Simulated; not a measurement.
# Ir2As4, a composed functional: a self-consistent calculation at fixed positions

Program: an electronic-structure code (development build), plane waves with its own PAW datasets. The cell is a known structure type with other elements put in, at an estimated volume. It was generated, and needn't be a real material.

## Input

Lengths are in Å, energies in eV and positions fractional. Keys for the starting density, mixing and convergence are left out.

```yaml
crystal:
  lattice:
    - [5.426331, 0.0, 0.0]
    - [0.0, 6.107876, 0.0]
    - [0.0, 0.0, 2.93269]
  atoms:
    - { symbol: Ir, position: [0.0, 0.0, 0.0] }
    - { symbol: Ir, position: [0.5, 0.5, 0.5] }
    - { symbol: As, position: [0.1848, 0.3596, 0.0] }
    - { symbol: As, position: [0.8152, 0.6404, 0.0] }
    - { symbol: As, position: [0.6848, 0.1404, 0.5] }
    - { symbol: As, position: [0.3152, 0.8596, 0.5] }
kpoints:
  mp_grid: { grid: [2, 2, 4], shift: [0, 0, 0] }
magnetization:
  spin_polarized: false
scf:
  occupations: { method: fermi_dirac }
hamiltonian:
  pseudopotentials: { kind: paw }
  xc:
    exchange: pbe
    correlation: pbe
    exx: { coeff: 0.433, omega: 0.326 }
basis:
  ecutwfc: 420
```

## Result

The hybrid ran on the mesh above. Its free energy and density were then corrected to a 4×3×6 mesh, by adding the change that a PBE run showed between the two meshes.

- Free energy: -43311.3571 eV per cell, -7218.5595 eV per atom (its zero depends on the PAW datasets)
- Valence electrons: 94
- k-points at the start of the run: 12
- Spin: not polarised

Electrons near each atom are the smooth valence density's integral over a sphere (radii in Å: Ir 1.40, As 1.40). The spheres may overlap, only waves up to 11 Å⁻¹ are summed, and the values aren't ionic charges.

| Atom | Electrons |
|---|---|
| Ir 1 | 16.56 |
| Ir 2 | 16.56 |
| As 3 | 14.38 |
| As 4 | 14.38 |
| As 5 | 14.38 |
| As 6 | 14.38 |

Long-wave Fourier components of the smooth valence density, as the integral over the cell of the density times exp(-iG·r), in electrons:

| h k l | d, Å | Re | Im |
|---|---|---|---|
| 1 1 0 | 4.057 | 13.3 | 0.00 |
| 1 -1 0 | 4.057 | 13.3 | 0.00 |
| 0 2 0 | 3.054 | 12.6 | 0.00 |
| 2 0 0 | 2.713 | -7.48 | 0.00 |
| 1 2 0 | 2.661 | 33.0 | 0.00 |
| 1 -2 0 | 2.661 | -33.0 | 0.00 |
| 0 1 1 | 2.644 | -5.92 | 0.00 |
| 0 1 -1 | 2.644 | -5.92 | 0.00 |
| 1 0 1 | 2.580 | 31.3 | 0.00 |
| 1 0 -1 | 2.580 | 31.3 | 0.00 |
| 2 1 0 | 2.479 | -19.7 | 0.00 |
| 2 -1 0 | 2.479 | 19.7 | 0.00 |
| 1 1 1 | 2.377 | -23.8 | 0.00 |
| 1 1 -1 | 2.377 | -23.8 | 0.00 |

This state isn't known to be the ground state.
